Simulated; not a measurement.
# In2Ge4Cl8Br2, a composed functional: a self-consistent calculation at fixed positions

Program: an electronic-structure code (development build), plane waves with its own PAW datasets. The cell is a crystal's, with a point defect. It was generated, and needn't be a real material.

## Input

Lengths are in Å, energies in eV and positions fractional. Keys for the starting density, mixing and convergence are left out.

```yaml
crystal:
  lattice:
    - [0.105147, 3.895851, 0.015328]
    - [10.363984, -1.673612, -0.423714]
    - [-4.083374, 1.787574, -9.89765]
  atoms:
    - { symbol: In, position: [0.35054, 0.110969, 0.427307] }
    - { symbol: In, position: [0.744023, 0.91543, 0.580205] }
    - { symbol: Ge, position: [0.047653, 0.311521, 0.194472] }
    - { symbol: Cl, position: [0.955553, 0.692423, 0.79671] }
    - { symbol: Ge, position: [0.74565, 0.333548, 0.889863] }
    - { symbol: Ge, position: [0.331757, 0.700767, 0.100509] }
    - { symbol: Cl, position: [0.255645, 0.08083, 0.638648] }
    - { symbol: Cl, position: [0.78176, 0.91511, 0.34178] }
    - { symbol: Cl, position: [0.3275, 0.520283, 0.872678] }
    - { symbol: Cl, position: [0.694361, 0.486776, 0.131233] }
    - { symbol: Ge, position: [0.089712, 0.172297, 0.973263] }
    - { symbol: Cl, position: [0.840587, 0.803187, 0.020496] }
    - { symbol: Cl, position: [0.53795, 0.141245, 0.20782] }
    - { symbol: Cl, position: [0.543802, 0.869254, 0.786164] }
    - { symbol: Br, position: [0.886217, 0.307989, 0.515555] }
    - { symbol: Br, position: [0.167157, 0.704165, 0.480078] }
kpoints:
  mp_grid: { grid: [5, 2, 2], shift: [0.5, 0.5, 0.0] }
magnetization:
  spin_polarized: false
scf:
  occupations: { method: fermi_dirac }
  lower_state_search: "off"
hamiltonian:
  pseudopotentials: { kind: paw }
  xc: { exchange: { pbe: 0.77, b88: 0.23 }, correlation: pbe }
basis:
  ecutwfc: 420
```

## Result

- Free energy: -42611.2706 eV per cell, -2663.2044 eV per atom (its zero depends on the PAW datasets)
- Energy extrapolated to zero smearing: -42611.1146 eV per cell
- Valence electrons: 152
- k-points at the start of the run: 10
- Spin: not polarised

Electrons near each atom are the smooth valence density's integral over a sphere (radii in Å: In 1.40, Ge 1.40, Cl 1.28, Br 1.40). The spheres may overlap, only waves up to 11 Å⁻¹ are summed, and the values aren't ionic charges.

| Atom | Electrons |
|---|---|
| In 1 | 11.47 |
| In 2 | 11.41 |
| Ge 3 | 12.67 |
| Cl 4 | 6.18 |
| Ge 5 | 12.47 |
| Ge 6 | 12.51 |
| Cl 7 | 6.32 |
| Cl 8 | 6.21 |
| Cl 9 | 6.14 |
| Cl 10 | 6.18 |
| Ge 11 | 12.76 |
| Cl 12 | 6.25 |
| Cl 13 | 6.22 |
| Cl 14 | 6.17 |
| Br 15 | 6.05 |
| Br 16 | 6.02 |

Long-wave Fourier components of the smooth valence density, as its integral over the cell times exp(-iG·r), in electrons:

| h k l | d, Å | Re | Im |
|---|---|---|---|
| 0 0 1 | 10.062 | 17.3 | -4.28 |
| 0 1 0 | 9.765 | 12.7 | -11.9 |
| 0 1 -1 | 8.674 | -18.7 | -7.50 |
| 0 1 1 | 6.037 | -35.9 | -2.76 |
| 0 1 -2 | 5.282 | -5.28 | -0.42 |
| 0 2 -1 | 5.152 | -13.4 | -9.54 |
| 0 0 2 | 5.031 | 16.9 | -2.42 |
| 0 2 0 | 4.882 | -25.5 | 0.78 |
| 0 2 -2 | 4.337 | -8.64 | -13.8 |
| 0 1 2 | 3.948 | 20.3 | -1.90 |
| 0 2 1 | 3.893 | -27.2 | 5.40 |
| 1 0 0 | 3.839 | 8.61 | 0.81 |
| 1 -1 1 | 3.757 | 7.81 | 12.4 |
| 1 0 1 | 3.728 | -3.53 | -1.83 |

This state isn't known to be the ground state.
